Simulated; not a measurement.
# Ag2S4Cu2, r2SCAN: a self-consistent calculation at fixed positions

Program: an electronic-structure code (development build), plane waves with its own PAW datasets. The cell is a known structure type with other elements put in, at an estimated volume. It was generated, and needn't be a real material.

## Input

Lengths are in Å, energies in eV and positions fractional. Keys for the starting density, mixing and convergence are left out.

```yaml
crystal:
  lattice:
    - [0.0, 6.061716, 0.0]
    - [3.499734, 0.0, 0.0]
    - [0.0, -2.020572, 6.864978]
  atoms:
    - { symbol: Ag, position: [0.0, 0.0, 0.0] }
    - { symbol: Ag, position: [0.5, 0.5, 0.0] }
    - { symbol: S, position: [0.142, 0.0, 0.426] }
    - { symbol: S, position: [0.642, 0.5, 0.426] }
    - { symbol: S, position: [0.26, 0.0, 0.78] }
    - { symbol: S, position: [0.76, 0.5, 0.78] }
    - { symbol: Cu, position: [0.358, 0.5, 0.574] }
    - { symbol: Cu, position: [0.858, 0.0, 0.574] }
kpoints:
  mp_grid: { grid: [3, 5, 3], shift: [0.0, 0.5, 0.5] }
magnetization:
  spin_polarized: true
  magnetic_field: 9.25
scf:
  occupations: { method: fermi_dirac }
hamiltonian:
  pseudopotentials: { kind: paw }
  xc: r2scan
basis:
  ecutwfc: 500
```

## Result

- Free energy: -32091.6766 eV per cell, -4011.4596 eV per atom (its zero depends on the PAW datasets)
- Energy extrapolated to zero smearing: -32091.5735 eV per cell
- Valence electrons: 100
- k-points at the start of the run: 15
- Spin: collinear, with every site's spin moment under 0.01 μB

Electrons near each atom are the smooth valence density's integral over a sphere (radii in Å: Ag 1.40, S 1.32, Cu 1.40). The spheres may overlap, only waves up to 11 Å⁻¹ are summed, and the values aren't ionic charges.

| Atom | Electrons |
|---|---|
| Ag 1 | 18.00 |
| Ag 2 | 18.00 |
| S 3 | 5.38 |
| S 4 | 5.38 |
| S 5 | 5.47 |
| S 6 | 5.47 |
| Cu 7 | 18.95 |
| Cu 8 | 18.95 |

Long-wave Fourier components of the smooth valence density, as its integral over the cell times exp(-iG·r), in electrons:

| h k l | d, Å | Re | Im |
|---|---|---|---|
| 0 0 1 | 6.865 | -4.45 | 21.4 |
| 0 0 2 | 3.433 | 43.7 | -17.0 |
| 1 1 0 | 2.999 | 46.4 | 13.6 |
| 1 -1 0 | 2.999 | 46.4 | 13.6 |
| 2 0 -1 | 2.999 | 46.4 | -13.5 |
| 1 1 -1 | 2.908 | 12.8 | -23.9 |
| 1 -1 -1 | 2.908 | 12.8 | -23.9 |
| 2 0 0 | 2.908 | 12.7 | 23.9 |
| 1 1 1 | 2.612 | -1.82 | -10.6 |
| 1 -1 1 | 2.612 | -1.82 | -10.6 |
| 2 0 -2 | 2.612 | -1.82 | 10.6 |
| 1 1 -2 | 2.441 | 13.0 | 25.2 |
| 1 -1 -2 | 2.441 | 13.0 | 25.2 |
| 2 0 1 | 2.441 | 13.0 | -25.2 |

This state isn't known to be the ground state.
